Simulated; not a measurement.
# Sm2B4V, r2SCAN: a self-consistent calculation at fixed positions

Program: an electronic-structure code (development build), plane waves with its own PAW datasets. The cell is a known structure type with other elements put in, at an estimated volume. It was generated, and needn't be a real material.

## Input

Lengths are in Å, energies in eV and positions fractional. Keys for the starting density, mixing and convergence are left out.

```yaml
crystal:
  lattice:
    - [0.0, 3.741322, 0.0]
    - [3.741322, 0.0, 0.0]
    - [1.870661, 1.870661, -5.971209]
  atoms:
    - { symbol: Sm, position: [0.356, 0.356, 0.288] }
    - { symbol: Sm, position: [0.644, 0.644, 0.712] }
    - { symbol: B, position: [0.5, 0.0, 0.0] }
    - { symbol: B, position: [0.0, 0.5, 0.0] }
    - { symbol: V, position: [0.0, 0.0, 0.0] }
    - { symbol: B, position: [0.166, 0.166, 0.668] }
    - { symbol: B, position: [0.834, 0.834, 0.332] }
kpoints:
  mp_grid: { grid: [5, 5, 3], shift: [0.0, 0.0, 0.0] }
magnetization:
  spin_polarized: false
scf:
  occupations: { method: fermi_dirac }
  lower_state_search: standard
hamiltonian:
  pseudopotentials: { kind: paw }
  xc: r2scan
basis:
  ecutwfc: 500
```

## Result

- Free energy: -20045.8121 eV per cell, -2863.6874 eV per atom (its zero depends on the PAW datasets)
- Energy extrapolated to zero smearing: -20045.6468 eV per cell
- Valence electrons: 57
- k-points at the start of the run: 38 (the crystal's symmetry wasn't imposed)
- Spin: not polarised

Electrons near each atom are the smooth valence density's integral over a sphere (radii in Å: Sm 1.40, B 1.15, V 1.40). The spheres may overlap, only waves up to 11 Å⁻¹ are summed, and the values aren't ionic charges.

| Atom | Electrons |
|---|---|
| Sm 1 | 14.05 |
| Sm 2 | 14.05 |
| B 3 | 3.26 |
| B 4 | 3.26 |
| V 5 | 14.11 |
| B 6 | 2.85 |
| B 7 | 2.85 |

Long-wave Fourier components of the smooth valence density, as its integral over the cell times exp(-iG·r), in electrons:

| h k l | d, Å | Re | Im |
|---|---|---|---|
| 0 0 1 | 5.971 | 7.70 | 0.00 |
| 0 1 0 | 3.570 | -1.25 | 0.00 |
| 0 1 1 | 3.570 | -1.25 | 0.00 |
| 1 0 0 | 3.570 | -1.25 | 0.00 |
| 1 0 1 | 3.570 | -1.25 | 0.00 |
| 0 0 2 | 2.986 | -5.37 | 0.00 |
| 0 1 2 | 2.726 | 19.6 | -0.01 |
| 0 1 -1 | 2.726 | 19.6 | -0.01 |
| 1 0 2 | 2.726 | 19.6 | 0.01 |
| 1 0 -1 | 2.726 | 19.6 | 0.01 |
| 1 1 1 | 2.646 | 22.6 | 0.00 |
| 1 -1 0 | 2.646 | 22.6 | 0.03 |
| 1 1 0 | 2.419 | 1.09 | 0.00 |
| 1 1 2 | 2.419 | 1.09 | 0.00 |

This state isn't known to be the ground state.
